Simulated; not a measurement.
# Sn2N4S4C4Cu4Se8Br4, r2SCAN: a self-consistent calculation at fixed positions

Program: an electronic-structure code (development build), plane waves with its own PAW datasets. The cell is a stack of two films. It was generated, and needn't be a real material.

## Input

Lengths are in Å, energies in eV and positions fractional. Keys for the starting density, mixing and convergence are left out.

```yaml
crystal:
  lattice:
    - [10.47829, 0.005975, -0.007408]
    - [0.289561, -4.751151, 0.003769]
    - [-0.009597, -0.011355, 13.580305]
  atoms:
    - { symbol: Sn, position: [0.093871, 0.565618, 0.074488] }
    - { symbol: Sn, position: [0.652976, 0.15833, 0.328595] }
    - { symbol: "N", position: [0.810438, 0.41988, 0.310328] }
    - { symbol: "N", position: [0.934188, 0.310538, 0.086469] }
    - { symbol: "N", position: [0.209885, 0.222555, 0.165691] }
    - { symbol: "N", position: [0.526701, 0.490444, 0.232746] }
    - { symbol: S, position: [0.312432, 0.061807, 0.345817] }
    - { symbol: S, position: [0.426015, 0.656604, 0.053349] }
    - { symbol: C, position: [0.25343, 0.167226, 0.241914] }
    - { symbol: C, position: [0.48848, 0.565482, 0.160521] }
    - { symbol: C, position: [0.894492, 0.545518, 0.29775] }
    - { symbol: C, position: [0.848585, 0.179734, 0.104394] }
    - { symbol: S, position: [0.015506, 0.729103, 0.289321] }
    - { symbol: S, position: [0.718778, 0.000447, 0.118318] }
    - { symbol: Cu, position: [0.730339, 0.769531, 0.78517] }
    - { symbol: Cu, position: [0.838629, 0.279789, 0.456941] }
    - { symbol: Cu, position: [0.252164, 0.47215, 0.743711] }
    - { symbol: Cu, position: [0.322491, 0.988877, 0.503802] }
    - { symbol: Se, position: [0.953858, 0.905866, 0.445097] }
    - { symbol: Se, position: [0.622485, 0.422028, 0.802519] }
    - { symbol: Se, position: [0.207667, 0.355949, 0.516434] }
    - { symbol: Se, position: [0.357282, 0.839263, 0.730163] }
    - { symbol: Br, position: [0.915419, 0.525565, 0.64512] }
    - { symbol: Br, position: [0.653702, 0.02569, 0.595514] }
    - { symbol: Br, position: [0.065255, 0.739942, 0.883923] }
    - { symbol: Br, position: [0.321612, 0.236508, 0.931564] }
    - { symbol: Se, position: [0.830329, 0.12845, 0.841781] }
    - { symbol: Se, position: [0.562802, 0.633796, 0.97014] }
    - { symbol: Se, position: [0.153861, 0.128104, 0.689997] }
    - { symbol: Se, position: [0.41452, 0.638875, 0.557955] }
kpoints:
  mp_grid: { grid: [2, 4, 2], shift: [0.0, 0.5, 0.0] }
magnetization:
  spin_polarized: false
scf:
  occupations: { method: fermi_dirac }
  lower_state_search: "off"
hamiltonian:
  pseudopotentials: { kind: paw }
  xc: r2scan
basis:
  ecutwfc: 500
```

## Result

- Free energy: -99756.0141 eV per cell, -3325.2005 eV per atom (its zero depends on the PAW datasets)
- Energy extrapolated to zero smearing: -99755.9203 eV per cell
- Valence electrons: 320
- k-points at the start of the run: 8
- Spin: not polarised

Electrons near each atom are the smooth valence density's integral over a sphere (radii in Å: Sn 1.40, N 1.02, S 1.32, C 1.06, Cu 1.40, Se 1.40, Br 1.40). The spheres may overlap, only waves up to 11 Å⁻¹ are summed, and the values aren't ionic charges.

| Atom | Electrons |
|---|---|
| Sn 1 | 12.07 |
| Sn 2 | 12.06 |
| N 3 | 5.63 |
| N 4 | 5.46 |
| N 5 | 5.39 |
| N 6 | 5.47 |
| S 7 | 5.86 |
| S 8 | 6.37 |
| C 9 | 4.96 |
| C 10 | 5.12 |
| C 11 | 5.20 |
| C 12 | 4.88 |
| S 13 | 5.77 |
| S 14 | 5.56 |
| Cu 15 | 18.87 |
| Cu 16 | 18.63 |
| Cu 17 | 18.95 |
| Cu 18 | 19.50 |
| Se 19 | 15.16 |
| Se 20 | 15.14 |
| Se 21 | 15.10 |
| Se 22 | 15.06 |
| Br 23 | 5.99 |
| Br 24 | 6.00 |
| Br 25 | 6.06 |
| Br 26 | 6.06 |
| Se 27 | 14.94 |
| Se 28 | 15.62 |
| Se 29 | 15.03 |
| Se 30 | 15.19 |

Long-wave Fourier components of the smooth valence density, as its integral over the cell times exp(-iG·r), in electrons:

| h k l | d, Å | Re | Im |
|---|---|---|---|
| 0 0 1 | 13.580 | -35.2 | 48.2 |
| 1 0 0 | 10.459 | -4.16 | -9.09 |
| 1 0 -1 | 8.293 | -27.9 | 43.2 |
| 1 0 1 | 8.280 | 5.05 | 7.17 |
| 0 0 2 | 6.790 | -4.00 | 12.8 |
| 1 0 -2 | 5.699 | 60.4 | -19.1 |
| 1 0 2 | 5.691 | -46.9 | -10.1 |
| 2 0 0 | 5.230 | -50.0 | 19.4 |
| 2 0 -1 | 4.883 | 20.5 | -3.83 |
| 2 0 1 | 4.878 | 29.6 | -84.7 |
| 0 1 0 | 4.751 | -11.7 | -11.3 |
| 0 0 3 | 4.527 | -39.5 | -47.7 |
| 0 1 1 | 4.487 | -52.8 | 14.2 |
| 0 1 -1 | 4.482 | -9.95 | 26.8 |

This state isn't known to be the ground state.
